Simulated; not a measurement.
# Au6Ga2Sr2, a composed functional: a self-consistent calculation at fixed positions

Program: an electronic-structure code (development build), plane waves with its own PAW datasets. The cell is a known structure type with other elements put in, then strained and with its atoms displaced. It was generated, and needn't be a real material.

## Input

Lengths are in Å, energies in eV and positions fractional. Keys for the starting density, mixing and convergence are left out.

```yaml
crystal:
  lattice:
    - [6.33513, 0.187453, -0.014057]
    - [0.187453, 6.32484, -0.210042]
    - [-0.01231, -0.183939, 5.584751]
  atoms:
    - { symbol: Au, position: [0.983623, 0.501147, 0.496766] }
    - { symbol: Au, position: [0.967241, 0.017035, 0.513669] }
    - { symbol: Au, position: [0.501321, 0.03698, 0.492192] }
    - { symbol: Au, position: [0.477397, 0.519061, 0.474069] }
    - { symbol: Au, position: [0.252896, 0.256383, 0.833712] }
    - { symbol: Au, position: [0.736456, 0.729418, 0.174106] }
    - { symbol: Ga, position: [0.239378, 0.223714, 0.271145] }
    - { symbol: Ga, position: [0.710574, 0.785813, 0.738764] }
    - { symbol: Sr, position: [0.267064, 0.728169, 0.000247] }
    - { symbol: Sr, position: [0.771566, 0.256496, 0.986084] }
kpoints:
  mp_grid: { grid: [3, 3, 3], shift: [0.5, 0.0, 0.5] }
magnetization:
  spin_polarized: false
scf:
  occupations: { method: cold, width: 0.0995 }
  lower_state_search: "off"
hamiltonian:
  pseudopotentials: { kind: paw }
  xc: { exchange: pbe, correlation: pbe }
basis:
  ecutwfc: 420
```

## Result

- Free energy: -93555.3553 eV per cell, -9355.5355 eV per atom (its zero depends on the PAW datasets)
- Energy extrapolated to zero smearing: -93555.3531 eV per cell
- Valence electrons: 160
- k-points at the start of the run: 14
- Spin: not polarised

Electrons near each atom are the smooth valence density's integral over a sphere (radii in Å: Au 1.40, Ga 1.40, Sr 1.40). The spheres may overlap, only waves up to 11 Å⁻¹ are summed, and the values aren't ionic charges.

| Atom | Electrons |
|---|---|
| Au 1 | 17.83 |
| Au 2 | 17.83 |
| Au 3 | 17.96 |
| Au 4 | 17.83 |
| Au 5 | 17.91 |
| Au 6 | 17.92 |
| Ga 7 | 12.38 |
| Ga 8 | 12.25 |
| Sr 9 | 8.02 |
| Sr 10 | 8.03 |

Long-wave Fourier components of the smooth valence density, as its integral over the cell times exp(-iG·r), in electrons:

| h k l | d, Å | Re | Im |
|---|---|---|---|
| 1 0 0 | 6.327 | -3.90 | 2.53 |
| 0 1 0 | 6.306 | -0.17 | -3.90 |
| 0 0 1 | 5.576 | -36.7 | -2.06 |
| 1 1 0 | 4.604 | -37.9 | -2.09 |
| 1 -1 0 | 4.340 | 36.4 | 9.21 |
| 0 1 -1 | 4.321 | -8.49 | -2.02 |
| 1 0 -1 | 4.186 | -4.23 | -4.28 |
| 1 0 1 | 4.180 | 3.46 | -0.86 |
| 0 1 1 | 4.047 | 3.18 | 7.91 |
| 1 1 -1 | 3.639 | 5.04 | -5.11 |
| 1 -1 1 | 3.501 | -5.04 | -3.30 |
| 1 1 1 | 3.467 | -5.28 | -4.73 |
| 1 -1 -1 | 3.354 | 7.35 | 0.30 |
| 2 0 0 | 3.163 | -3.97 | 5.71 |

This state isn't known to be the ground state.
